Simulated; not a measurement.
# Cd2Al2F8, PBE with spin-orbit coupling: a self-consistent calculation at fixed positions

Program: an electronic-structure code (development build), plane waves with its own PAW datasets. The cell is a known structure type with other elements put in, at an estimated volume. It was generated, and needn't be a real material.

## Input

Lengths are in Å, energies in eV and positions fractional. Keys for the starting density, mixing and convergence are left out.

```yaml
crystal:
  lattice:
    - [0.0, 5.45343, 0.0]
    - [5.45343, 0.0, 0.0]
    - [2.726715, 2.726715, -5.281475]
  atoms:
    - { symbol: Cd, position: [0.25, 0.25, 0.5] }
    - { symbol: Cd, position: [0.75, 0.75, 0.5] }
    - { symbol: Al, position: [0.5, 0.0, 0.0] }
    - { symbol: Al, position: [0.0, 0.5, 0.0] }
    - { symbol: F, position: [0.8101, 0.3101, 0.746] }
    - { symbol: F, position: [0.3101, 0.4439, 0.746] }
    - { symbol: F, position: [0.4439, 0.9439, 0.746] }
    - { symbol: F, position: [0.9439, 0.8101, 0.746] }
    - { symbol: F, position: [0.6899, 0.5561, 0.254] }
    - { symbol: F, position: [0.1899, 0.6899, 0.254] }
    - { symbol: F, position: [0.0561, 0.1899, 0.254] }
    - { symbol: F, position: [0.5561, 0.0561, 0.254] }
kpoints:
  mp_grid: { grid: [4, 4, 4], shift: [0.0, 0.0, 0.0] }
magnetization:
  noncollinear: true
  spin_orbit: true
scf:
  occupations: { method: fermi_dirac }
hamiltonian:
  pseudopotentials: { kind: paw_fr }
  xc: pbe
basis:
  ecutwfc: 420
```

## Result

- Free energy: -24062.0021 eV per cell, -2005.1668 eV per atom (its zero depends on the PAW datasets)
- Energy extrapolated to zero smearing: -24061.9842 eV per cell
- Valence electrons: 102
- k-points at the start of the run: 13
- Spin: spinor wavefunctions, with every site's spin moment under 0.01 μB

Electrons near each atom are the smooth valence density's integral over a sphere (radii in Å: Cd 1.40, Al 1.40, F 0.96). The spheres may overlap, only waves up to 11 Å⁻¹ are summed, and the values aren't ionic charges.

| Atom | Electrons |
|---|---|
| Cd 1 | 18.54 |
| Cd 2 | 18.54 |
| Al 3 | 2.41 |
| Al 4 | 2.41 |
| F 5 | 6.71 |
| F 6 | 6.71 |
| F 7 | 6.71 |
| F 8 | 6.71 |
| F 9 | 6.71 |
| F 10 | 6.71 |
| F 11 | 6.71 |
| F 12 | 6.71 |

Long-wave Fourier components of the smooth valence density, as its integral over the cell times exp(-iG·r), in electrons:

| h k l | d, Å | Re | Im |
|---|---|---|---|
| 0 0 1 | 5.282 | -32.6 | 0.00 |
| 1 1 1 | 3.856 | 20.9 | 0.00 |
| 1 -1 0 | 3.856 | 20.9 | 0.00 |
| 1 1 0 | 3.114 | -28.2 | 0.00 |
| 1 1 2 | 3.114 | -28.2 | 0.00 |
| 1 -1 1 | 3.114 | -28.2 | 0.00 |
| 1 -1 -1 | 3.114 | -28.2 | 0.00 |
| 0 2 1 | 2.727 | -1.94 | 0.00 |
| 2 0 1 | 2.727 | -1.94 | 0.00 |
| 0 0 2 | 2.641 | -15.7 | 0.00 |
| 0 2 0 | 2.423 | -22.2 | 0.00 |
| 0 2 2 | 2.423 | -22.2 | 0.00 |
| 2 0 0 | 2.423 | -22.2 | 0.00 |
| 2 0 2 | 2.423 | -22.2 | 0.00 |

This state isn't known to be the ground state.
